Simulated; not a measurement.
# IrF6Be, PBE with spin-orbit coupling: a self-consistent calculation at fixed positions

Program: an electronic-structure code (development build), plane waves with its own PAW datasets. The cell is a known structure type with other elements put in, at an estimated volume. It was generated, and needn't be a real material.

## Input

Lengths are in Å, energies in eV and positions fractional. Keys for the starting density, mixing and convergence are left out.

```yaml
crystal:
  lattice:
    - [3.374131, 1.94806, 2.214779]
    - [-3.374131, 1.94806, 2.214779]
    - [0.0, -3.89611, 2.214779]
  atoms:
    - { symbol: Ir, position: [0.0, 0.0, 0.0] }
    - { symbol: F, position: [0.2369, 0.3236, 0.9315] }
    - { symbol: F, position: [0.9315, 0.2369, 0.3236] }
    - { symbol: F, position: [0.3236, 0.9315, 0.2369] }
    - { symbol: F, position: [0.7631, 0.6764, 0.0685] }
    - { symbol: F, position: [0.0685, 0.7631, 0.6764] }
    - { symbol: F, position: [0.6764, 0.0685, 0.7631] }
    - { symbol: Be, position: [0.5, 0.5001, 0.5] }
kpoints:
  mp_grid: { grid: [4, 4, 4], shift: [0.5, 0.5, 0.5] }
magnetization:
  noncollinear: true
  spin_orbit: true
scf:
  occupations: { method: fermi_dirac, width: 0.0459 }
hamiltonian:
  pseudopotentials: { kind: paw_fr }
  xc: pbe
basis:
  ecutwfc: 420
```

## Result

- Free energy: -16900.8451 eV per cell, -2112.6056 eV per atom (its zero depends on the PAW datasets)
- Energy extrapolated to zero smearing: -16900.8162 eV per cell
- Valence electrons: 61
- k-points at the start of the run: 32
- Spin: spinor wavefunctions, with every site's spin moment under 0.01 μB

Electrons near each atom are the smooth valence density's integral over a sphere (radii in Å: Ir 1.40, F 0.96, Be 1.31). The spheres may overlap, only waves up to 11 Å⁻¹ are summed, and the values aren't ionic charges.

| Atom | Electrons |
|---|---|
| Ir 1 | 18.81 |
| F 2 | 6.84 |
| F 3 | 6.84 |
| F 4 | 6.84 |
| F 5 | 6.84 |
| F 6 | 6.84 |
| F 7 | 6.84 |
| Be 8 | 0.71 |

Long-wave Fourier components of the smooth valence density, as its integral over the cell times exp(-iG·r), in electrons:

| h k l | d, Å | Re | Im |
|---|---|---|---|
| 0 1 0 | 4.388 | 18.8 | 0.00 |
| 1 0 0 | 4.388 | 18.8 | 0.00 |
| 0 0 1 | 4.388 | 18.8 | 0.00 |
| 0 1 -1 | 3.374 | 7.96 | 0.00 |
| 1 0 -1 | 3.374 | 7.96 | 0.00 |
| 1 -1 0 | 3.374 | 7.96 | 0.00 |
| 1 1 0 | 2.888 | 4.52 | 0.00 |
| 0 1 1 | 2.888 | 4.52 | 0.00 |
| 1 0 1 | 2.888 | 4.52 | 0.00 |
| 1 1 -1 | 2.675 | 17.3 | 0.00 |
| 1 -1 1 | 2.675 | 17.3 | 0.00 |
| 1 -1 -1 | 2.675 | 17.3 | 0.00 |
| 1 1 1 | 2.215 | -19.6 | 0.00 |
| 0 2 0 | 2.194 | -1.43 | 0.00 |

A later search on this cell and these settings reached a state 6.8 meV per atom lower, so the state above isn't the ground state.
